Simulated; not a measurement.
# Sm2O2Cl2, CAM-B3LYP: a self-consistent calculation at fixed positions

Program: an electronic-structure code (development build), plane waves with its own PAW datasets. The cell is strained, with displaced atoms. It was generated, and needn't be a real material.

## Input

Lengths are in Å, energies in eV and positions fractional. Keys for the starting density, mixing and convergence are left out.

```yaml
crystal:
  lattice:
    - [3.983623, 0.036937, 0.107968]
    - [0.036937, 4.07586, -0.091966]
    - [0.182233, -0.155224, 6.529506]
  atoms:
    - { symbol: Sm, position: [0.995966, 0.510486, 0.166641], spin: 5.0 }
    - { symbol: Sm, position: [0.50119, 0.999998, 0.830253], spin: -5.0 }
    - { symbol: O, position: [0.995403, 0.009835, 0.998988] }
    - { symbol: O, position: [0.514138, 0.494585, 0.010816] }
    - { symbol: Cl, position: [0.994768, 0.495195, 0.624409] }
    - { symbol: Cl, position: [0.485734, 0.995691, 0.35641] }
kpoints:
  mp_grid: { grid: [3, 3, 2], shift: [0, 0, 0] }
magnetization:
  spin_polarized: true
scf:
  occupations: { method: fermi_dirac }
hamiltonian:
  pseudopotentials: { kind: paw }
  xc: cam_b3lyp
basis:
  ecutwfc: 420
```

## Result

- Free energy: -19858.7408 eV per cell, -3309.7901 eV per atom (its zero depends on the PAW datasets)
- Energy extrapolated to zero smearing: -19858.7408 eV per cell
- Valence electrons: 58
- k-points at the start of the run: 10
- Spin: collinear
- Total spin moment of the cell: about 0.0 μB

Electrons near each atom are the smooth valence density's integral over a sphere (radii in Å: Sm 1.40, O 0.95, Cl 1.28). The spheres may overlap, only waves up to 11 Å⁻¹ are summed, and the values aren't ionic charges. The spin moments are the program's own, from other spheres that don't overlap.

| Atom | Electrons | Spin moment, μB |
|---|---|---|
| Sm 1 | 13.64 | 4.85 |
| Sm 2 | 13.57 | -4.86 |
| O 3 | 5.81 | 0.01 |
| O 4 | 5.81 | 0.00 |
| Cl 5 | 6.30 | 0.00 |
| Cl 6 | 6.31 | 0.00 |

Long-wave Fourier components of the smooth valence density, as its integral over the cell times exp(-iG·r), in electrons:

| h k l | d, Å | Re | Im |
|---|---|---|---|
| 0 0 1 | 6.517 | 16.7 | -0.75 |
| 0 1 0 | 4.072 | 0.00 | 0.20 |
| 1 0 0 | 3.978 | 0.03 | 0.70 |
| 0 1 -1 | 3.529 | -0.52 | -11.2 |
| 1 0 1 | 3.483 | -0.42 | -9.36 |
| 0 1 1 | 3.382 | 0.92 | 10.6 |
| 1 0 -1 | 3.315 | 0.04 | 10.8 |
| 0 0 2 | 3.258 | -0.72 | -0.88 |
| 1 1 0 | 2.875 | -14.1 | -0.59 |
| 1 -1 0 | 2.817 | -13.8 | -1.03 |
| 1 -1 1 | 2.656 | 4.10 | -0.45 |
| 1 1 1 | 2.637 | 4.96 | 0.06 |
| 1 1 -1 | 2.624 | 4.77 | 0.26 |
| 0 1 -2 | 2.605 | -1.14 | -19.6 |

This state isn't known to be the ground state. A hybrid can settle in a wrong state on a partly filled d or f shell, so these values are doubtful.
